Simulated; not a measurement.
# Hg4La2, PBE: a self-consistent calculation at fixed positions

Program: an electronic-structure code (development build), plane waves with its own PAW datasets. The cell is disordered. It was generated, and needn't be a real material.

## Input

Lengths are in Å, energies in eV and positions fractional. Keys for the starting density, mixing and convergence are left out.

```yaml
crystal:
  lattice:
    - [5.287469, -0.703593, 0.49017]
    - [0.087482, 5.865448, -0.131022]
    - [0.218167, -0.16761, 5.776532]
  atoms:
    - { symbol: Hg, position: [0.107504, 0.672442, 0.15799] }
    - { symbol: Hg, position: [0.169463, 0.239035, 0.811614] }
    - { symbol: Hg, position: [0.217705, 0.65731, 0.607372] }
    - { symbol: Hg, position: [0.97813, 0.114512, 0.396077] }
    - { symbol: La, position: [0.534233, 0.346841, 0.224101] }
    - { symbol: La, position: [0.703315, 0.843037, 0.856885] }
kpoints:
  mp_grid: { grid: [4, 3, 3], shift: [0.5, 0.0, 0.0] }
magnetization:
  spin_polarized: false
scf:
  occupations: { method: fermi_dirac }
  lower_state_search: "off"
hamiltonian:
  pseudopotentials: { kind: paw }
  xc: pbe
basis:
  ecutwfc: 420
```

## Result

- Free energy: -67754.7503 eV per cell, -11292.4584 eV per atom (its zero depends on the PAW datasets)
- Energy extrapolated to zero smearing: -67754.6655 eV per cell
- Valence electrons: 102
- k-points at the start of the run: 18
- Spin: not polarised

Electrons near each atom are the smooth valence density's integral over a sphere (radii in Å: Hg 1.40, La 1.40). The spheres may overlap, only waves up to 11 Å⁻¹ are summed, and the values aren't ionic charges.

| Atom | Electrons |
|---|---|
| Hg 1 | 18.66 |
| Hg 2 | 18.64 |
| Hg 3 | 18.68 |
| Hg 4 | 18.65 |
| La 5 | 8.19 |
| La 6 | 8.19 |

Long-wave Fourier components of the smooth valence density, as its integral over the cell times exp(-iG·r), in electrons:

| h k l | d, Å | Re | Im |
|---|---|---|---|
| 0 1 0 | 5.822 | -3.59 | 1.20 |
| 0 0 1 | 5.729 | -5.06 | 0.21 |
| 1 0 0 | 5.275 | 32.2 | -30.9 |
| 0 1 -1 | 4.158 | -7.20 | 1.20 |
| 1 0 1 | 4.153 | 4.70 | -2.42 |
| 1 -1 0 | 4.150 | 1.84 | 16.9 |
| 0 1 1 | 4.013 | -1.87 | 2.60 |
| 1 1 0 | 3.706 | 11.8 | 13.8 |
| 1 0 -1 | 3.655 | -17.8 | 8.96 |
| 1 -1 1 | 3.581 | -11.7 | -2.25 |
| 1 1 1 | 3.212 | -11.8 | -15.5 |
| 1 -1 -1 | 3.176 | 15.6 | -19.7 |
| 1 1 -1 | 3.021 | -28.5 | 22.2 |
| 0 2 0 | 2.911 | -24.9 | -28.0 |

This state isn't known to be the ground state.
